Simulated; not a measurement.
# As2Mg2Na2, PBE0: a self-consistent calculation at fixed positions

Program: an electronic-structure code (development build), plane waves with its own PAW datasets. The cell matches entry 8103917 of the Crystallography Open Database, at 1.028 times its volume per atom.

## Input

Lengths are in Å, energies in eV and positions fractional. Keys for the starting density, mixing and convergence are left out.

```yaml
crystal:
  lattice:
    - [4.458561, 0.0, 0.0]
    - [0.0, 4.458561, 0.0]
    - [0.0, 0.0, 7.197088]
  atoms:
    - { symbol: As, position: [0.25, 0.25, 0.21441] }
    - { symbol: As, position: [0.75, 0.75, 0.78559] }
    - { symbol: Mg, position: [0.75, 0.25, 0.0] }
    - { symbol: Mg, position: [0.25, 0.75, 0.0] }
    - { symbol: Na, position: [0.25, 0.25, 0.63048] }
    - { symbol: Na, position: [0.75, 0.75, 0.36952] }
kpoints:
  mp_grid: { grid: [2, 2, 2], shift: [0, 0, 0] }
magnetization:
  spin_polarized: false
scf:
  occupations: { method: fermi_dirac }
hamiltonian:
  pseudopotentials: { kind: paw }
  xc: pbe0
basis:
  ecutwfc: 420
```

## Result

The hybrid ran on the mesh above. Its free energy and density were then corrected to a 4×4×3 mesh, by adding the change that a PBE run showed between the two meshes.

- Free energy: -16540.6610 eV per cell, -2756.7768 eV per atom (its zero depends on the PAW datasets)
- Valence electrons: 68
- k-points at the start of the run: 6
- Spin: not polarised

Electrons near each atom are the smooth valence density's integral over a sphere (radii in Å: As 1.40, Mg 1.40, Na 1.40). The spheres may overlap, only waves up to 11 Å⁻¹ are summed, and the values aren't ionic charges.

| Atom | Electrons |
|---|---|
| As 1 | 14.12 |
| As 2 | 14.12 |
| Mg 3 | 8.98 |
| Mg 4 | 8.98 |
| Na 5 | 8.20 |
| Na 6 | 8.20 |

Long-wave Fourier components of the smooth valence density, as its integral over the cell times exp(-iG·r), in electrons:

| h k l | d, Å | Re | Im |
|---|---|---|---|
| 0 0 1 | 7.197 | 13.2 | 0.00 |
| 0 1 1 | 3.790 | -12.2 | 0.00 |
| 0 1 -1 | 3.790 | 12.2 | 0.00 |
| 1 0 1 | 3.790 | -12.2 | 0.00 |
| 1 0 -1 | 3.790 | 12.2 | 0.00 |
| 0 0 2 | 3.599 | -6.14 | 0.00 |
| 1 1 0 | 3.153 | -20.0 | 0.00 |
| 1 -1 0 | 3.153 | 20.0 | 0.00 |
| 1 1 1 | 2.888 | 18.5 | 0.00 |
| 1 1 -1 | 2.888 | 18.5 | 0.00 |
| 1 -1 1 | 2.888 | -18.5 | 0.00 |
| 1 -1 -1 | 2.888 | -18.5 | 0.00 |
| 0 1 2 | 2.800 | -21.3 | 0.00 |
| 0 1 -2 | 2.800 | 21.3 | 0.00 |

This state isn't known to be the ground state.
